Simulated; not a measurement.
# Na4Li2Cl10, r2SCAN: a self-consistent calculation at fixed positions

Program: an electronic-structure code (development build), plane waves with its own PAW datasets. The cell is a known structure type with other elements put in, at an estimated volume, with no exact symmetry. It was generated, and needn't be a real material.

## Input

Lengths are in Å, energies in eV and positions fractional. Keys for the starting density, mixing and convergence are left out.

```yaml
crystal:
  lattice:
    - [7.52366073, 0.155985, 0.04652582]
    - [0.17011524, 6.51995715, -0.10196607]
    - [-0.0372648, -0.15660127, 8.45534972]
  atoms:
    - { symbol: Na, position: [0.486471, 0.020853, 0.18578] }
    - { symbol: Na, position: [0.03103, 0.5077, 0.464889] }
    - { symbol: Na, position: [0.548135, 0.008678, 0.701493] }
    - { symbol: Na, position: [0.885719, 0.541793, 0.917741] }
    - { symbol: Li, position: [0.340111, 0.571219, 0.884061] }
    - { symbol: Li, position: [0.079809, 0.028023, 0.822591] }
    - { symbol: Cl, position: [0.537571, 0.50657, 0.463628] }
    - { symbol: Cl, position: [0.00728, 0.967743, 0.177696] }
    - { symbol: Cl, position: [0.159932, 0.717418, 0.71289] }
    - { symbol: Cl, position: [0.900681, 0.233579, 0.689957] }
    - { symbol: Cl, position: [0.682201, 0.74921, 0.445251] }
    - { symbol: Cl, position: [0.346568, 0.187731, 0.440554] }
    - { symbol: Cl, position: [0.166848, 0.665729, 0.161261] }
    - { symbol: Cl, position: [0.84954, 0.249821, 0.159134] }
    - { symbol: Cl, position: [0.331472, 0.25731, 0.926089] }
    - { symbol: Cl, position: [0.599997, 0.772299, 0.949124] }
kpoints:
  mp_grid: { grid: [3, 3, 2], shift: [0.0, 0.5, 0.5] }
magnetization:
  spin_polarized: false
scf:
  occupations: { method: fermi_dirac, width: 0.0311 }
  lower_state_search: "off"
hamiltonian:
  pseudopotentials: { kind: paw }
  xc: r2scan
basis:
  ecutwfc: 500
```

## Result

- Free energy: -17223.3843 eV per cell, -1076.4615 eV per atom (its zero depends on the PAW datasets)
- Energy extrapolated to zero smearing: -17223.3843 eV per cell
- Valence electrons: 112
- k-points at the start of the run: 9
- Spin: not polarised

Electrons near each atom are the smooth valence density's integral over a sphere (radii in Å: Na 1.40, Li 1.40, Cl 1.28). The spheres may overlap, only waves up to 11 Å⁻¹ are summed, and the values aren't ionic charges.

| Atom | Electrons |
|---|---|
| Na 1 | 8.22 |
| Na 2 | 8.16 |
| Na 3 | 8.19 |
| Na 4 | 8.23 |
| Li 5 | 3.14 |
| Li 6 | 2.85 |
| Cl 7 | 6.29 |
| Cl 8 | 6.22 |
| Cl 9 | 6.29 |
| Cl 10 | 6.26 |
| Cl 11 | 6.35 |
| Cl 12 | 6.20 |
| Cl 13 | 6.20 |
| Cl 14 | 6.23 |
| Cl 15 | 6.27 |
| Cl 16 | 6.27 |

Long-wave Fourier components of the smooth valence density, as its integral over the cell times exp(-iG·r), in electrons:

| h k l | d, Å | Re | Im |
|---|---|---|---|
| 0 0 1 | 8.452 | 2.58 | 1.56 |
| 1 0 0 | 7.517 | 0.16 | -0.10 |
| 0 1 0 | 6.512 | -0.51 | 2.27 |
| 1 0 1 | 5.625 | 2.80 | -0.32 |
| 1 0 -1 | 5.609 | 4.50 | -0.23 |
| 0 1 -1 | 5.246 | 6.62 | 5.79 |
| 0 1 1 | 5.075 | 5.14 | -1.15 |
| 1 1 0 | 5.040 | -19.3 | -0.20 |
| 1 -1 0 | 4.812 | -16.4 | 0.20 |
| 1 1 -1 | 4.376 | 1.26 | 0.68 |
| 1 1 1 | 4.283 | 4.59 | -4.86 |
| 1 -1 1 | 4.232 | -5.02 | -4.27 |
| 0 0 2 | 4.226 | 1.66 | 0.96 |
| 1 -1 -1 | 4.133 | 1.43 | 1.79 |

This state isn't known to be the ground state.
